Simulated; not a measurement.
# Dy2Cl2O4H4, r2SCAN: a self-consistent calculation at fixed positions

Program: an electronic-structure code (development build), plane waves with its own PAW datasets. The cell is strained, with displaced atoms. It was generated, and needn't be a real material.

## Input

Lengths are in Å, energies in eV and positions fractional. Keys for the starting density, mixing and convergence are left out.

```yaml
crystal:
  lattice:
    - [6.09339, -0.029178, 0.104858]
    - [-0.017175, 3.637765, 0.005294]
    - [-1.907921, 0.018783, 6.047109]
  atoms:
    - { symbol: Dy, position: [0.294362, 0.234294, 0.113852] }
    - { symbol: Dy, position: [0.716143, 0.739126, 0.88639] }
    - { symbol: Cl, position: [0.241811, 0.752594, 0.43659] }
    - { symbol: Cl, position: [0.771905, 0.246323, 0.575316] }
    - { symbol: O, position: [0.104505, 0.764388, 0.900015] }
    - { symbol: O, position: [0.89229, 0.251987, 0.0913] }
    - { symbol: H, position: [0.1331, 0.761823, 0.76772] }
    - { symbol: H, position: [0.884053, 0.273799, 0.228991] }
    - { symbol: O, position: [0.554088, 0.739863, 0.16522] }
    - { symbol: O, position: [0.443224, 0.254851, 0.837174] }
    - { symbol: H, position: [0.657897, 0.75373, 0.314055] }
    - { symbol: H, position: [0.334965, 0.262138, 0.704064] }
kpoints:
  mp_grid: { grid: [3, 5, 3], shift: [0.0, 0.5, 0.5] }
magnetization:
  spin_polarized: false
scf:
  occupations: { method: fermi_dirac }
  lower_state_search: standard
hamiltonian:
  pseudopotentials: { kind: paw }
  xc: r2scan
basis:
  ecutwfc: 500
```

## Result

- Free energy: -25747.1875 eV per cell, -2145.5990 eV per atom (its zero depends on the PAW datasets)
- Energy extrapolated to zero smearing: -25746.9283 eV per cell
- Valence electrons: 82
- k-points at the start of the run: 23
- Spin: not polarised

Electrons near each atom are the smooth valence density's integral over a sphere (radii in Å: Dy 1.40, Cl 1.28, O 0.95, H 0.66). The spheres may overlap, only waves up to 11 Å⁻¹ are summed, and the values aren't ionic charges.

| Atom | Electrons |
|---|---|
| Dy 1 | 17.83 |
| Dy 2 | 17.82 |
| Cl 3 | 6.29 |
| Cl 4 | 6.30 |
| O 5 | 5.99 |
| O 6 | 6.00 |
| H 7 | 1.24 |
| H 8 | 1.27 |
| O 9 | 5.93 |
| O 10 | 5.99 |
| H 11 | 1.03 |
| H 12 | 1.21 |

Long-wave Fourier components of the smooth valence density, as its integral over the cell times exp(-iG·r), in electrons:

| h k l | d, Å | Re | Im |
|---|---|---|---|
| 0 0 1 | 6.079 | 30.1 | 0.64 |
| 1 0 0 | 5.842 | -8.61 | 0.14 |
| 1 0 -1 | 4.979 | 11.3 | -0.70 |
| 1 0 1 | 3.717 | -17.7 | 1.45 |
| 0 1 0 | 3.638 | 0.44 | -0.01 |
| 0 1 1 | 3.126 | -10.8 | -1.30 |
| 0 1 -1 | 3.117 | 11.2 | 0.54 |
| 1 -1 0 | 3.099 | 15.5 | -2.91 |
| 1 0 -2 | 3.079 | 17.1 | -0.56 |
| 1 1 0 | 3.077 | -14.4 | -1.95 |
| 0 0 2 | 3.039 | 5.42 | -0.04 |
| 2 0 -1 | 2.985 | -12.2 | 1.70 |
| 1 -1 -1 | 2.951 | 13.2 | -3.05 |
| 1 1 -1 | 2.924 | -11.9 | -1.62 |

This state isn't known to be the ground state.
